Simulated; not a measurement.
# As2Au2Na2, r2SCAN: a self-consistent calculation at fixed positions

Program: an electronic-structure code (development build), plane waves with its own PAW datasets. The cell is a known structure type with other elements put in, then strained and with its atoms displaced. It was generated, and needn't be a real material.

## Input

Lengths are in Å, energies in eV and positions fractional. Keys for the starting density, mixing and convergence are left out.

```yaml
crystal:
  lattice:
    - [4.200644, 0.01686, 0.018749]
    - [-2.085721, 3.613013, 0.004138]
    - [0.034825, 0.02898, 7.783034]
  atoms:
    - { symbol: As, position: [0.324308, 0.625449, 0.74152] }
    - { symbol: As, position: [0.673211, 0.301285, 0.224057] }
    - { symbol: Au, position: [0.344333, 0.688153, 0.243204] }
    - { symbol: Au, position: [0.66097, 0.304386, 0.755884] }
    - { symbol: Na, position: [0.004237, 0.989543, 0.98069] }
    - { symbol: Na, position: [0.03511, 0.009992, 0.488223] }
kpoints:
  mp_grid: { grid: [5, 5, 3], shift: [0.5, 0.5, 0.0] }
magnetization:
  spin_polarized: false
scf:
  occupations: { method: cold, width: 0.1066 }
  lower_state_search: "off"
hamiltonian:
  pseudopotentials: { kind: paw }
  xc: r2scan
basis:
  ecutwfc: 500
```

## Result

- Free energy: -39034.7640 eV per cell, -6505.7940 eV per atom (its zero depends on the PAW datasets)
- Energy extrapolated to zero smearing: -39034.7650 eV per cell
- Valence electrons: 86
- k-points at the start of the run: 38
- Spin: not polarised

Electrons near each atom are the smooth valence density's integral over a sphere (radii in Å: As 1.40, Au 1.40, Na 1.40). The spheres may overlap, only waves up to 11 Å⁻¹ are summed, and the values aren't ionic charges.

| Atom | Electrons |
|---|---|
| As 1 | 14.37 |
| As 2 | 14.44 |
| Au 3 | 18.14 |
| Au 4 | 18.11 |
| Na 5 | 8.38 |
| Na 6 | 8.32 |

Long-wave Fourier components of the smooth valence density, as its integral over the cell times exp(-iG·r), in electrons:

| h k l | d, Å | Re | Im |
|---|---|---|---|
| 0 0 1 | 7.783 | 2.89 | 0.57 |
| 0 0 2 | 3.891 | -36.3 | -2.26 |
| 1 0 0 | 3.646 | -11.0 | -1.60 |
| 0 1 0 | 3.621 | -6.87 | -2.88 |
| 1 -1 0 | 3.621 | -13.1 | 1.42 |
| 1 0 1 | 3.316 | -3.45 | 4.11 |
| 0 1 1 | 3.293 | 5.46 | -4.42 |
| 1 -1 1 | 3.288 | 1.13 | 2.18 |
| 1 0 -1 | 3.287 | 1.49 | 2.54 |
| 1 -1 -1 | 3.278 | -4.27 | -4.69 |
| 0 1 -1 | 3.274 | -6.50 | 2.21 |
| 1 0 2 | 2.676 | 32.4 | 3.06 |
| 0 1 2 | 2.661 | 28.3 | 6.11 |
| 1 -1 2 | 2.656 | 33.8 | 0.41 |

This state isn't known to be the ground state.
